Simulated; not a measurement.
# NbPd3, BLYP with spin-orbit coupling: a self-consistent calculation at fixed positions

Program: an electronic-structure code (development build), plane waves with its own PAW datasets. The cell is strained, with displaced atoms. It was generated, and needn't be a real material.

## Input

Lengths are in Å, energies in eV and positions fractional. Keys for the starting density, mixing and convergence are left out.

```yaml
crystal:
  lattice:
    - [0.047588, 3.612132, -0.039606]
    - [3.862694, 0.047588, 0.014392]
    - [1.940341, 1.870592, -3.978355]
  atoms:
    - { symbol: Nb, position: [0.974036, 0.993797, 0.006696], spin: 1, spin_axis: [0.40379, 0.38927, -0.8279] }
    - { symbol: Pd, position: [0.743215, 0.260001, 0.497757], spin: 1, spin_axis: [0.40379, 0.38927, -0.8279] }
    - { symbol: Pd, position: [0.263595, 0.775391, 0.490641], spin: 1, spin_axis: [0.40379, 0.38927, -0.8279] }
    - { symbol: Pd, position: [0.519487, 0.52518, 0.987932], spin: 1, spin_axis: [0.40379, 0.38927, -0.8279] }
kpoints:
  mp_grid: { grid: [6, 5, 5], shift: [0.0, 0.0, 0.0] }
magnetization:
  noncollinear: true
  spin_orbit: true
scf:
  occupations: { method: fermi_dirac }
hamiltonian:
  pseudopotentials: { kind: paw_fr }
  xc: blyp
basis:
  ecutwfc: 420
```

## Result

- Free energy: -25535.3277 eV per cell, -6383.8319 eV per atom (its zero depends on the PAW datasets)
- Energy extrapolated to zero smearing: -25535.3005 eV per cell
- Valence electrons: 67
- k-points at the start of the run: 150
- Spin: spinor wavefunctions, with every site's spin moment under 0.01 μB

Electrons near each atom are the smooth valence density's integral over a sphere (radii in Å: Nb 1.40, Pd 1.40). The spheres may overlap, only waves up to 11 Å⁻¹ are summed, and the values aren't ionic charges.

| Atom | Electrons |
|---|---|
| Nb 1 | 11.61 |
| Pd 2 | 17.75 |
| Pd 3 | 17.78 |
| Pd 4 | 17.79 |

Long-wave Fourier components of the smooth valence density, as its integral over the cell times exp(-iG·r), in electrons:

| h k l | d, Å | Re | Im |
|---|---|---|---|
| 0 0 1 | 3.965 | -5.24 | -0.34 |
| 0 1 0 | 3.483 | -3.68 | 2.22 |
| 0 1 1 | 3.461 | -5.70 | 1.10 |
| 1 0 1 | 3.313 | -4.04 | 1.52 |
| 1 0 0 | 3.260 | -6.62 | 2.77 |
| 1 1 1 | 2.672 | -4.76 | 0.82 |
| 1 -1 0 | 2.604 | -4.56 | -0.77 |
| 1 1 2 | 2.226 | 30.1 | -1.60 |
| 1 1 0 | 2.205 | 29.2 | -3.69 |
| 1 -1 1 | 2.198 | 29.5 | 3.42 |
| 0 1 -1 | 2.189 | -5.02 | 2.51 |
| 0 1 2 | 2.173 | -3.98 | -0.12 |
| 1 -1 -1 | 2.156 | 28.8 | 1.24 |
| 1 0 2 | 2.155 | -4.30 | 0.11 |

This state isn't known to be the ground state.
